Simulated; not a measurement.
# Si2Au2Yb2, PBE: a self-consistent calculation at fixed positions

Program: an electronic-structure code (development build), plane waves with its own PAW datasets. The cell is disordered. It was generated, and needn't be a real material.

## Input

Lengths are in Å, energies in eV and positions fractional. Keys for the starting density, mixing and convergence are left out.

```yaml
crystal:
  lattice:
    - [5.197727, -2.098783, -0.971362]
    - [0.150342, 5.322641, -0.064885]
    - [-0.62599, -0.53884, 4.685452]
  atoms:
    - { symbol: Si, position: [0.611406, 0.315494, 0.710936] }
    - { symbol: Si, position: [0.908374, 0.812775, 0.136523] }
    - { symbol: Au, position: [0.646469, 0.786768, 0.632453] }
    - { symbol: Au, position: [0.489228, 0.859916, 0.100769] }
    - { symbol: Yb, position: [0.061723, 0.540448, 0.543821] }
    - { symbol: Yb, position: [0.276509, 0.2728, 0.06298] }
kpoints:
  mp_grid: { grid: [4, 4, 4], shift: [0.0, 0.5, 0.5] }
magnetization:
  spin_polarized: false
scf:
  occupations: { method: fermi_dirac }
  lower_state_search: "off"
hamiltonian:
  pseudopotentials: { kind: paw }
  xc: pbe
basis:
  ecutwfc: 420
```

## Result

- Free energy: -55160.7699 eV per cell, -9193.4617 eV per atom (its zero depends on the PAW datasets)
- Energy extrapolated to zero smearing: -55160.6656 eV per cell
- Valence electrons: 94
- k-points at the start of the run: 32
- Spin: not polarised

Electrons near each atom are the smooth valence density's integral over a sphere (radii in Å: Si 1.40, Au 1.40, Yb 1.40). The spheres may overlap, only waves up to 11 Å⁻¹ are summed, and the values aren't ionic charges.

| Atom | Electrons |
|---|---|
| Si 1 | 3.21 |
| Si 2 | 3.43 |
| Au 3 | 18.08 |
| Au 4 | 18.07 |
| Yb 5 | 22.14 |
| Yb 6 | 22.17 |

Long-wave Fourier components of the smooth valence density, as its integral over the cell times exp(-iG·r), in electrons:

| h k l | d, Å | Re | Im |
|---|---|---|---|
| 1 0 0 | 5.082 | -9.70 | -13.4 |
| 0 1 0 | 4.867 | -9.00 | 12.3 |
| 1 -1 0 | 4.491 | 0.61 | 21.2 |
| 0 0 1 | 4.483 | 2.17 | 0.47 |
| 1 0 -1 | 4.045 | -9.32 | -23.8 |
| 0 1 -1 | 3.765 | 29.4 | -12.4 |
| 1 -1 -1 | 3.272 | 22.7 | -0.40 |
| 1 -1 1 | 3.082 | 18.3 | -3.32 |
| 1 1 0 | 2.984 | -45.2 | 2.08 |
| 1 1 -1 | 2.971 | 2.12 | -8.25 |
| 0 1 1 | 2.970 | 8.95 | -25.0 |
| 1 0 1 | 2.938 | -32.7 | -10.2 |
| 2 -1 0 | 2.728 | -17.8 | -14.0 |
| 1 -2 0 | 2.627 | 24.3 | 21.9 |

This state isn't known to be the ground state.
